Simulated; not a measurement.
# B2Re6, r2SCAN: a self-consistent calculation at fixed positions

Program: an electronic-structure code (development build), plane waves with its own PAW datasets. The cell is strained, with displaced atoms. It was generated, and needn't be a real material.

## Input

Lengths are in Å, energies in eV and positions fractional. Keys for the starting density, mixing and convergence are left out.

```yaml
crystal:
  lattice:
    - [2.883531, 0.018209, 0.046256]
    - [1.412426, -4.896342, 0.135862]
    - [-0.116168, 0.175716, -7.408045]
  atoms:
    - { symbol: B, position: [0.726409, 0.525649, 0.758278] }
    - { symbol: B, position: [0.256271, 0.511782, 0.261343] }
    - { symbol: Re, position: [0.366531, 0.195835, 0.74412] }
    - { symbol: Re, position: [0.540086, 0.835402, 0.250876] }
    - { symbol: Re, position: [0.142988, 0.713251, 0.943425] }
    - { symbol: Re, position: [0.871213, 0.258584, 0.415599] }
    - { symbol: Re, position: [0.859394, 0.267133, 0.056598] }
    - { symbol: Re, position: [0.109386, 0.731191, 0.557112] }
kpoints:
  mp_grid: { grid: [6, 4, 3], shift: [0.0, 0.0, 0.5] }
magnetization:
  spin_polarized: false
scf:
  occupations: { method: fermi_dirac }
  lower_state_search: "off"
hamiltonian:
  pseudopotentials: { kind: paw }
  xc: r2scan
basis:
  ecutwfc: 500
```

## Result

- Free energy: -65598.2431 eV per cell, -8199.7804 eV per atom (its zero depends on the PAW datasets)
- Energy extrapolated to zero smearing: -65598.1663 eV per cell
- Valence electrons: 96
- k-points at the start of the run: 38
- Spin: not polarised

Electrons near each atom are the smooth valence density's integral over a sphere (radii in Å: B 1.15, Re 1.40). The spheres may overlap, only waves up to 11 Å⁻¹ are summed, and the values aren't ionic charges.

| Atom | Electrons |
|---|---|
| B 1 | 3.39 |
| B 2 | 3.37 |
| Re 3 | 13.84 |
| Re 4 | 14.03 |
| Re 5 | 13.95 |
| Re 6 | 13.88 |
| Re 7 | 13.83 |
| Re 8 | 13.77 |

Long-wave Fourier components of the smooth valence density, as its integral over the cell times exp(-iG·r), in electrons:

| h k l | d, Å | Re | Im |
|---|---|---|---|
| 0 0 1 | 7.399 | 0.41 | -2.08 |
| 0 1 0 | 4.901 | -0.41 | -0.77 |
| 0 1 -1 | 4.177 | -4.53 | 1.93 |
| 0 1 1 | 4.000 | 0.78 | -3.09 |
| 0 0 2 | 3.700 | 4.01 | 2.01 |
| 0 1 -2 | 3.022 | -8.51 | 3.31 |
| 0 1 2 | 2.888 | -5.67 | 1.42 |
| 1 0 0 | 2.775 | 7.86 | -3.18 |
| 1 1 0 | 2.755 | 6.88 | -1.10 |
| 1 1 -1 | 2.620 | 15.0 | 2.10 |
| 1 0 -1 | 2.614 | -13.4 | -1.43 |
| 1 0 1 | 2.584 | 11.6 | 1.48 |
| 1 1 1 | 2.546 | -12.0 | -3.65 |
| 0 0 3 | 2.466 | 4.20 | -0.72 |

This state isn't known to be the ground state.
